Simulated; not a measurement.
# Ca2Ir2W2O6, PBE: a self-consistent calculation at fixed positions

Program: an electronic-structure code (development build), plane waves with its own PAW datasets. The cell is disordered. It was generated, and needn't be a real material.

## Input

Lengths are in Å, energies in eV and positions fractional. Keys for the starting density, mixing and convergence are left out.

```yaml
crystal:
  lattice:
    - [6.489926, -1.484585, 0.73845]
    - [-0.01871, 6.270905, -0.034387]
    - [1.371975, 1.300905, 7.299857]
  atoms:
    - { symbol: Ca, position: [0.422955, 0.770375, 0.405349] }
    - { symbol: Ca, position: [0.251532, 0.180095, 0.658887] }
    - { symbol: Ir, position: [0.72473, 0.052604, 0.642287] }
    - { symbol: Ir, position: [0.439638, 0.273064, 0.134082] }
    - { symbol: W, position: [0.932233, 0.27178, 0.182896] }
    - { symbol: W, position: [0.822012, 0.759059, 0.002] }
    - { symbol: O, position: [0.31442, 0.573462, 0.818009] }
    - { symbol: O, position: [0.825682, 0.688572, 0.558658] }
    - { symbol: O, position: [0.078842, 0.971129, 0.39462] }
    - { symbol: O, position: [0.892771, 0.342372, 0.819868] }
    - { symbol: O, position: [0.614364, 0.405664, 0.765242] }
    - { symbol: O, position: [0.003445, 0.45427, 0.50518] }
kpoints:
  mp_grid: { grid: [3, 3, 3], shift: [0.0, 0.5, 0.5] }
magnetization:
  spin_polarized: false
scf:
  occupations: { method: fermi_dirac }
  lower_state_search: "off"
hamiltonian:
  pseudopotentials: { kind: paw }
  xc: pbe
basis:
  ecutwfc: 420
```

## Result

- Free energy: -51643.3278 eV per cell, -4303.6107 eV per atom (its zero depends on the PAW datasets)
- Energy extrapolated to zero smearing: -51642.9723 eV per cell
- Valence electrons: 118
- k-points at the start of the run: 14
- Spin: not polarised

Electrons near each atom are the smooth valence density's integral over a sphere (radii in Å: Ca 1.40, Ir 1.40, W 1.40, O 0.95). The spheres may overlap, only waves up to 11 Å⁻¹ are summed, and the values aren't ionic charges.

| Atom | Electrons |
|---|---|
| Ca 1 | 8.21 |
| Ca 2 | 8.22 |
| Ir 3 | 15.25 |
| Ir 4 | 15.28 |
| W 5 | 11.51 |
| W 6 | 11.64 |
| O 7 | 5.23 |
| O 8 | 5.16 |
| O 9 | 5.28 |
| O 10 | 5.21 |
| O 11 | 5.19 |
| O 12 | 5.25 |

Long-wave Fourier components of the smooth valence density, as its integral over the cell times exp(-iG·r), in electrons:

| h k l | d, Å | Re | Im |
|---|---|---|---|
| 0 0 1 | 7.107 | -4.18 | 6.41 |
| 1 0 0 | 6.238 | 3.35 | 16.6 |
| 0 1 0 | 5.939 | 0.58 | -19.0 |
| 1 0 1 | 5.569 | -15.2 | 2.75 |
| 0 1 1 | 5.197 | -15.7 | -8.22 |
| 1 -1 0 | 5.062 | 5.54 | 4.21 |
| 1 -1 1 | 4.200 | 5.26 | -12.9 |
| 1 0 -1 | 4.126 | 6.08 | 4.34 |
| 0 1 -1 | 4.108 | -9.71 | -5.86 |
| 1 -1 -1 | 4.050 | 16.8 | -8.21 |
| 1 1 1 | 3.938 | -9.16 | 8.24 |
| 1 1 0 | 3.805 | -5.52 | 5.82 |
| 1 0 2 | 3.572 | 20.3 | 9.86 |
| 0 0 2 | 3.554 | -2.72 | -19.4 |

This state isn't known to be the ground state.
